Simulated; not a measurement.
# Eu2Ge2Ag2, r2SCAN +U: a self-consistent calculation at fixed positions

Program: an electronic-structure code (development build), plane waves with its own PAW datasets. The cell is a known structure type with other elements put in, at an estimated volume. It was generated, and needn't be a real material.

## Input

Lengths are in Å, energies in eV and positions fractional. Keys for the starting density, mixing and convergence are left out.

```yaml
crystal:
  lattice:
    - [2.25151924, 3.89974573, 0.0]
    - [-2.25151924, 3.89974573, 0.0]
    - [0.0, 0.0, 8.08373296]
  atoms:
    - { symbol: Eu, position: [0.0, 0.0, 0.0], spin: 7.0 }
    - { symbol: Eu, position: [0.0, 0.0, 0.5], spin: 7.0 }
    - { symbol: Ge, position: [0.3333, 0.3334, 0.25] }
    - { symbol: Ge, position: [0.6666, 0.6667, 0.75] }
    - { symbol: Ag, position: [0.3333, 0.3334, 0.75] }
    - { symbol: Ag, position: [0.6666, 0.6667, 0.25] }
kpoints:
  mp_grid: { grid: [5, 5, 3], shift: [0.0, 0.0, 0.0] }
magnetization:
  spin_polarized: true
scf:
  occupations: { method: fermi_dirac }
hamiltonian:
  pseudopotentials: { kind: paw }
  xc: r2scan
  hubbard:
    projectors: all-electron-ortho-atomic
    sites: [{ species: Eu, l: f, u_eff: 3.93 }]
basis:
  ecutwfc: 500
```

## Result

- Free energy: -41376.6254 eV per cell, -6896.1042 eV per atom (its zero depends on the PAW datasets)
- Energy extrapolated to zero smearing: -41376.5559 eV per cell
- Valence electrons: 100
- k-points at the start of the run: 18
- Spin: collinear
- Total spin moment of the cell: about 14.8 μB

Electrons near each atom are the smooth valence density's integral over a sphere (radii in Å: Eu 1.40, Ge 1.40, Ag 1.40). The spheres may overlap, only waves up to 11 Å⁻¹ are summed, and the values aren't ionic charges. The spin moments are the program's own, from other spheres that don't overlap.

| Atom | Electrons | Spin moment, μB |
|---|---|---|
| Eu 1 | 14.85 | 6.96 |
| Eu 2 | 14.85 | 6.96 |
| Ge 3 | 12.99 | 0.09 |
| Ge 4 | 12.99 | 0.09 |
| Ag 5 | 18.25 | 0.03 |
| Ag 6 | 18.25 | 0.03 |

Long-wave Fourier components of the smooth valence density, as the integral over the cell of the density times exp(-iG·r), in electrons:

| h k l | d, Å | Re | Im |
|---|---|---|---|
| 0 0 2 | 4.042 | -28.3 | 0.00 |
| 1 1 0 | 3.900 | -2.19 | 0.00 |
| 0 1 0 | 3.900 | -2.20 | 0.01 |
| 1 0 0 | 3.900 | -2.20 | -0.01 |
| 1 1 1 | 3.512 | -5.92 | 0.00 |
| 1 1 -1 | 3.512 | 5.92 | 0.00 |
| 0 1 1 | 3.512 | 5.92 | 0.00 |
| 0 1 -1 | 3.512 | -5.92 | 0.00 |
| 1 0 1 | 3.512 | 5.92 | 0.00 |
| 1 0 -1 | 3.512 | -5.92 | 0.00 |
| 1 1 2 | 2.806 | 39.7 | 0.00 |
| 1 1 -2 | 2.806 | 39.7 | 0.00 |
| 0 1 2 | 2.806 | 39.7 | -0.01 |
| 0 1 -2 | 2.806 | 39.7 | -0.01 |

This state isn't known to be the ground state.
